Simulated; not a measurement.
# Cs4Te4Mn2, a composed functional: a self-consistent calculation at fixed positions

Program: an electronic-structure code (development build), plane waves with its own PAW datasets. The cell is a slab in vacuum. It was generated, and needn't be a real material.

## Input

Lengths are in Å, energies in eV and positions fractional. Keys for the starting density, mixing and convergence are left out.

```yaml
crystal:
  lattice:
    - [9.090207, 0.0, 0.0]
    - [-2.80057, 6.685481, 0.0]
    - [0.0, 0.0, 23.50517297]
  atoms:
    - { symbol: Cs, position: [0.409646, 0.215915, 0.41990619], spin: 0.0 }
    - { symbol: Cs, position: [0.104764, 0.095905, 0.61164813], spin: 0.0 }
    - { symbol: Cs, position: [0.96181, 0.496469, 0.50809497], spin: 0.0 }
    - { symbol: Cs, position: [0.568988, 0.793165, 0.52426684], spin: 0.0 }
    - { symbol: Te, position: [0.942206, 0.976947, 0.44233341], spin: 0.0 }
    - { symbol: Te, position: [0.582521, 0.329954, 0.58495751], spin: 0.0 }
    - { symbol: Te, position: [0.26533, 0.647946, 0.38916776], spin: 0.0 }
    - { symbol: Te, position: [0.255121, 0.682165, 0.63837748], spin: 0.0 }
    - { symbol: Mn, position: [0.017763, 0.257606, 0.3673886], spin: 4.5 }
    - { symbol: Mn, position: [0.021524, 0.766554, 0.36162253], spin: -4.5 }
kpoints:
  mp_grid: { grid: [2, 3, 1], shift: [0.5, 0.5, 0.0] }
magnetization:
  spin_polarized: true
scf:
  occupations: { method: fermi_dirac }
hamiltonian:
  pseudopotentials: { kind: paw }
  xc: { exchange: { slater: 0.38, pbe: 0.62 }, correlation: pbesol }
efield:
  axis: 3
  dipole_correction: true
  amplitude: 0.01
basis:
  ecutwfc: 420
```

## Result

- Free energy: -57755.9754 eV per cell, -5775.5975 eV per atom (its zero depends on the PAW datasets)
- Energy extrapolated to zero smearing: -57755.7880 eV per cell
- Valence electrons: 130
- k-points at the start of the run: 3
- Spin: collinear
- Total spin moment of the cell: about -1.4 μB

Electrons near each atom are the smooth valence density's integral over a sphere (radii in Å: Cs 1.40, Te 1.40, Mn 1.40). The spheres may overlap, only waves up to 11 Å⁻¹ are summed, and the values aren't ionic charges. The spin moments are the program's own, from other spheres that don't overlap.

| Atom | Electrons | Spin moment, μB |
|---|---|---|
| Cs 1 | 6.67 | 0.00 |
| Cs 2 | 6.66 | -0.01 |
| Cs 3 | 6.68 | -0.01 |
| Cs 4 | 6.67 | -0.01 |
| Te 5 | 14.19 | -0.01 |
| Te 6 | 14.01 | -0.34 |
| Te 7 | 14.11 | -0.01 |
| Te 8 | 13.98 | -0.63 |
| Mn 9 | 13.85 | 3.98 |
| Mn 10 | 13.83 | -4.10 |

Long-wave Fourier components of the smooth valence density, as its integral over the cell times exp(-iG·r), in electrons:

| h k l | d, Å | Re | Im |
|---|---|---|---|
| 0 0 1 | 23.505 | -102 | -14.7 |
| 0 0 2 | 11.753 | 37.1 | 20.9 |
| 1 0 0 | 8.384 | 26.9 | -24.3 |
| 1 0 1 | 7.897 | -20.4 | -11.8 |
| 1 0 -1 | 7.897 | -16.0 | 39.8 |
| 0 0 3 | 7.835 | 26.1 | -15.6 |
| 1 0 2 | 6.825 | 4.97 | 46.2 |
| 1 0 -2 | 6.825 | -7.32 | -27.6 |
| 0 1 0 | 6.686 | -4.63 | 9.85 |
| 1 -1 0 | 6.621 | -5.86 | 3.11 |
| 0 1 1 | 6.430 | 5.32 | -10.8 |
| 0 1 -1 | 6.430 | -0.88 | -0.02 |
| 1 -1 1 | 6.373 | 7.35 | -6.95 |
| 1 -1 -1 | 6.373 | -3.98 | 3.79 |

This state isn't known to be the ground state.
